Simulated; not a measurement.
# Ti2CCl2, B3LYP5: a self-consistent calculation at fixed positions

Program: an electronic-structure code (development build), plane waves with its own PAW datasets. The cell is a crystal's, with a point defect. It was generated, and needn't be a real material.

## Input

Lengths are in Å, energies in eV and positions fractional. Keys for the starting density, mixing and convergence are left out.

```yaml
crystal:
  lattice:
    - [3.881254, -7.7e-05, -0.000137]
    - [-6.6e-05, 3.299291, 0.001645]
    - [-0.000291, 0.004091, 8.307338]
  atoms:
    - { symbol: Ti, position: [0.001442, 0.515751, 0.080964] }
    - { symbol: Ti, position: [0.483609, 0.990364, 0.920378] }
    - { symbol: C, position: [0.494457, 0.455938, 0.07116] }
    - { symbol: Cl, position: [0.981326, 0.975528, 0.327472] }
    - { symbol: Cl, position: [0.503832, 0.510804, 0.664788] }
kpoints:
  mp_grid: { grid: [3, 3, 1], shift: [0, 0, 0] }
magnetization:
  spin_polarized: false
scf:
  occupations: { method: fermi_dirac }
hamiltonian:
  pseudopotentials: { kind: paw }
  xc: b3lyp5
basis:
  ecutwfc: 420
```

## Result

The hybrid ran on the mesh above. Its free energy and density were then corrected to a 5×6×2 mesh, by adding the change that a BLYP run showed between the two meshes.

- Free energy: -7425.6310 eV per cell, -1485.1262 eV per atom (its zero depends on the PAW datasets)
- Valence electrons: 42
- k-points at the start of the run: 5
- Spin: not polarised

Electrons near each atom are the smooth valence density's integral over a sphere (radii in Å: Ti 1.40, C 1.06, Cl 1.28). The spheres may overlap, only waves up to 11 Å⁻¹ are summed, and the values aren't ionic charges.

| Atom | Electrons |
|---|---|
| Ti 1 | 11.21 |
| Ti 2 | 10.96 |
| C 3 | 4.03 |
| Cl 4 | 6.15 |
| Cl 5 | 6.14 |

Long-wave Fourier components of the smooth valence density, as its integral over the cell times exp(-iG·r), in electrons:

| h k l | d, Å | Re | Im |
|---|---|---|---|
| 0 0 1 | 8.307 | 16.3 | -1.94 |
| 0 0 2 | 4.154 | 6.40 | -2.86 |
| 1 0 0 | 3.881 | -3.11 | -0.43 |
| 1 0 -1 | 3.517 | -3.04 | 12.6 |
| 1 0 1 | 3.516 | -1.74 | -15.0 |
| 0 1 0 | 3.299 | -2.56 | 1.36 |
| 0 1 1 | 3.067 | -1.82 | 1.69 |
| 0 1 -1 | 3.065 | -2.06 | -1.71 |
| 1 0 -2 | 2.836 | -1.99 | 3.70 |
| 1 0 2 | 2.836 | -1.53 | -5.22 |
| 0 0 3 | 2.769 | 7.92 | -1.81 |
| 0 1 2 | 2.585 | -1.71 | 16.6 |
| 0 1 -2 | 2.582 | -0.86 | -17.0 |
| 1 -1 0 | 2.514 | -5.12 | -1.26 |

This state isn't known to be the ground state.
